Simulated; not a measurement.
# Nd3Pd3Hg3, PBE: a self-consistent calculation at fixed positions

Program: an electronic-structure code (development build), plane waves with its own PAW datasets. The cell is a known structure type with other elements put in, then strained and with its atoms displaced. It was generated, and needn't be a real material.

## Input

Lengths are in Å, energies in eV and positions fractional. Keys for the starting density, mixing and convergence are left out.

```yaml
crystal:
  lattice:
    - [3.926076, 6.601437, 0.071839]
    - [-3.749544, 6.499516, -0.023312]
    - [0.047569, 0.014007, 3.816142]
  atoms:
    - { symbol: Nd, position: [0.597411, 0.399068, 0.496258] }
    - { symbol: Nd, position: [0.418066, 0.988077, 0.481277] }
    - { symbol: Nd, position: [0.999955, 0.590955, 0.469849] }
    - { symbol: Pd, position: [0.015184, 0.993619, 0.499092] }
    - { symbol: Pd, position: [0.346999, 0.342364, 0.980319] }
    - { symbol: Pd, position: [0.674695, 0.662096, 0.003749] }
    - { symbol: Hg, position: [0.247321, 0.758958, 0.95906] }
    - { symbol: Hg, position: [0.754159, 0.003683, 0.976878] }
    - { symbol: Hg, position: [0.003885, 0.252922, 0.945841] }
kpoints:
  mp_grid: { grid: [3, 3, 5], shift: [0.5, 0.5, 0.5] }
magnetization:
  spin_polarized: false
scf:
  occupations: { method: fermi_dirac }
  lower_state_search: "off"
hamiltonian:
  pseudopotentials: { kind: paw }
  xc: pbe
basis:
  ecutwfc: 420
```

## Result

- Free energy: -84352.3769 eV per cell, -9372.4863 eV per atom (its zero depends on the PAW datasets)
- Energy extrapolated to zero smearing: -84351.4682 eV per cell
- Valence electrons: 156
- k-points at the start of the run: 23
- Spin: not polarised

Electrons near each atom are the smooth valence density's integral over a sphere (radii in Å: Nd 1.40, Pd 1.40, Hg 1.40). The spheres may overlap, only waves up to 11 Å⁻¹ are summed, and the values aren't ionic charges.

| Atom | Electrons |
|---|---|
| Nd 1 | 11.59 |
| Nd 2 | 11.56 |
| Nd 3 | 11.56 |
| Pd 4 | 17.55 |
| Pd 5 | 17.37 |
| Pd 6 | 17.38 |
| Hg 7 | 18.79 |
| Hg 8 | 18.75 |
| Hg 9 | 18.77 |

Long-wave Fourier components of the smooth valence density, as its integral over the cell times exp(-iG·r), in electrons:

| h k l | d, Å | Re | Im |
|---|---|---|---|
| 1 0 0 | 6.698 | 10.2 | 0.12 |
| 1 1 0 | 6.549 | 12.0 | -0.34 |
| 0 1 0 | 6.544 | 9.85 | 0.73 |
| 2 1 0 | 3.838 | 14.0 | -17.8 |
| 1 -1 0 | 3.836 | 14.1 | 9.02 |
| 0 0 1 | 3.815 | 31.2 | 9.34 |
| 1 2 0 | 3.752 | 18.5 | 9.52 |
| 1 0 1 | 3.352 | -4.17 | 4.86 |
| 2 0 0 | 3.349 | 0.87 | -1.82 |
| 0 1 -1 | 3.322 | -10.9 | -2.09 |
| 1 1 1 | 3.306 | -4.53 | 6.19 |
| 1 1 -1 | 3.287 | -7.03 | -2.90 |
| 1 0 -1 | 3.280 | -9.75 | -1.77 |
| 2 2 0 | 3.274 | -2.68 | 2.93 |

This state isn't known to be the ground state.
